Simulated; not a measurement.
# Ag4In8, a composed functional: a self-consistent calculation at fixed positions

Program: an electronic-structure code (development build), plane waves with its own PAW datasets. The cell is strained, with displaced atoms. It was generated, and needn't be a real material.

## Input

Lengths are in Å, energies in eV and positions fractional. Keys for the starting density, mixing and convergence are left out.

```yaml
crystal:
  lattice:
    - [-0.115823, 6.774859, 5.376833]
    - [3.547967, -3.511962, 2.770076]
    - [3.515419, 3.437776, -2.821112]
  atoms:
    - { symbol: Ag, position: [0.096962, 0.12311, 0.918994] }
    - { symbol: Ag, position: [0.621513, 0.68155, 0.408328] }
    - { symbol: Ag, position: [0.357108, 0.401287, 0.64335] }
    - { symbol: Ag, position: [0.867308, 0.885984, 0.083128] }
    - { symbol: In, position: [0.351778, 0.855714, 0.422036] }
    - { symbol: In, position: [0.813474, 0.276135, 0.967826] }
    - { symbol: In, position: [0.09004, 0.247135, 0.377559] }
    - { symbol: In, position: [0.575928, 0.791745, 0.936048] }
    - { symbol: In, position: [0.128126, 0.669114, 0.011229] }
    - { symbol: In, position: [0.672043, 0.135025, 0.519619] }
    - { symbol: In, position: [0.414965, 0.241715, 0.092441] }
    - { symbol: In, position: [0.892488, 0.725785, 0.573] }
kpoints:
  mp_grid: { grid: [2, 4, 4], shift: [0.0, 0.5, 0.5] }
magnetization:
  spin_polarized: false
scf:
  occupations: { method: methfessel_paxton, width: 0.1222 }
  lower_state_search: "off"
hamiltonian:
  pseudopotentials: { kind: paw }
  xc: { exchange: { b88: 0.38, slater: 0.62 }, correlation: pbesol }
basis:
  ecutwfc: 420
```

## Result

- Free energy: -73906.6356 eV per cell, -6158.8863 eV per atom (its zero depends on the PAW datasets)
- Energy extrapolated to zero smearing: -73906.6347 eV per cell
- Valence electrons: 180
- k-points at the start of the run: 16
- Spin: not polarised

Electrons near each atom are the smooth valence density's integral over a sphere (radii in Å: Ag 1.40, In 1.40). The spheres may overlap, only waves up to 11 Å⁻¹ are summed, and the values aren't ionic charges.

| Atom | Electrons |
|---|---|
| Ag 1 | 18.35 |
| Ag 2 | 18.29 |
| Ag 3 | 18.04 |
| Ag 4 | 18.42 |
| In 5 | 11.45 |
| In 6 | 11.53 |
| In 7 | 11.49 |
| In 8 | 11.50 |
| In 9 | 11.44 |
| In 10 | 11.54 |
| In 11 | 11.42 |
| In 12 | 11.46 |

Long-wave Fourier components of the smooth valence density, as its integral over the cell times exp(-iG·r), in electrons:

| h k l | d, Å | Re | Im |
|---|---|---|---|
| 1 0 0 | 8.434 | 1.30 | 5.19 |
| 0 1 0 | 5.487 | 12.6 | 3.45 |
| 0 0 1 | 5.479 | 7.26 | -2.92 |
| 1 -1 0 | 4.974 | 39.9 | 17.4 |
| 1 0 1 | 4.867 | 36.3 | -0.02 |
| 1 0 -1 | 4.363 | 20.4 | -1.66 |
| 0 1 -1 | 4.350 | 6.94 | 0.48 |
| 1 1 0 | 4.298 | -8.11 | 4.10 |
| 1 -1 1 | 4.269 | 1.49 | -0.08 |
| 2 0 0 | 4.217 | 2.20 | 0.27 |
| 2 -1 0 | 3.634 | 0.19 | -7.86 |
| 1 1 -1 | 3.559 | 19.4 | 0.28 |
| 2 0 1 | 3.553 | 4.63 | -3.33 |
| 0 1 1 | 3.531 | 28.7 | -15.6 |

This state isn't known to be the ground state.
